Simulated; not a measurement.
# PtInMn, r2SCAN: a self-consistent calculation at fixed positions

Program: an electronic-structure code (development build), plane waves with its own PAW datasets. The cell is a known structure type with other elements put in, then strained and with its atoms displaced. It was generated, and needn't be a real material.

## Input

Lengths are in Å, energies in eV and positions fractional. Keys for the starting density, mixing and convergence are left out.

```yaml
crystal:
  lattice:
    - [-0.115709, 2.946194, 2.960082]
    - [3.028885, -0.136291, 2.980663]
    - [2.959278, 2.897169, -0.066684]
  atoms:
    - { symbol: Pt, position: [0.224254, 0.243691, 0.289645] }
    - { symbol: In, position: [6.8e-05, 0.95854, 0.955769] }
    - { symbol: Mn, position: [0.523006, 0.472258, 0.501446] }
kpoints:
  mp_grid: { grid: [5, 5, 5], shift: [0.0, 0.0, 0.5] }
magnetization:
  spin_polarized: false
scf:
  occupations: { method: fermi_dirac }
  lower_state_search: "off"
hamiltonian:
  pseudopotentials: { kind: paw }
  xc: r2scan
basis:
  ecutwfc: 500
```

## Result

- Free energy: -22050.6829 eV per cell, -7350.2276 eV per atom (its zero depends on the PAW datasets)
- Energy extrapolated to zero smearing: -22050.5761 eV per cell
- Valence electrons: 46
- k-points at the start of the run: 63
- Spin: not polarised

Electrons near each atom are the smooth valence density's integral over a sphere (radii in Å: Pt 1.40, In 1.40, Mn 1.40). The spheres may overlap, only waves up to 11 Å⁻¹ are summed, and the values aren't ionic charges.

| Atom | Electrons |
|---|---|
| Pt 1 | 17.36 |
| In 2 | 11.84 |
| Mn 3 | 14.43 |

Long-wave Fourier components of the smooth valence density, as its integral over the cell times exp(-iG·r), in electrons:

| h k l | d, Å | Re | Im |
|---|---|---|---|
| 0 1 0 | 3.567 | -2.38 | -12.2 |
| 1 0 0 | 3.534 | -0.62 | -10.6 |
| 0 0 1 | 3.460 | -6.15 | -9.41 |
| 1 1 1 | 3.358 | -3.36 | 16.0 |
| 0 1 1 | 3.047 | 6.13 | 7.97 |
| 1 1 0 | 3.002 | 7.01 | 0.05 |
| 1 0 1 | 2.985 | 6.66 | 1.41 |
| 1 -1 0 | 2.201 | 20.4 | -3.06 |
| 1 0 -1 | 2.157 | 19.6 | 0.34 |
| 0 1 -1 | 2.149 | 19.9 | 3.41 |
| 1 2 1 | 2.121 | 18.4 | 5.19 |
| 2 1 1 | 2.086 | 18.9 | 2.40 |
| 1 1 2 | 2.070 | 17.6 | 1.76 |
| 1 -1 -1 | 1.867 | -5.06 | 5.08 |

This state isn't known to be the ground state.
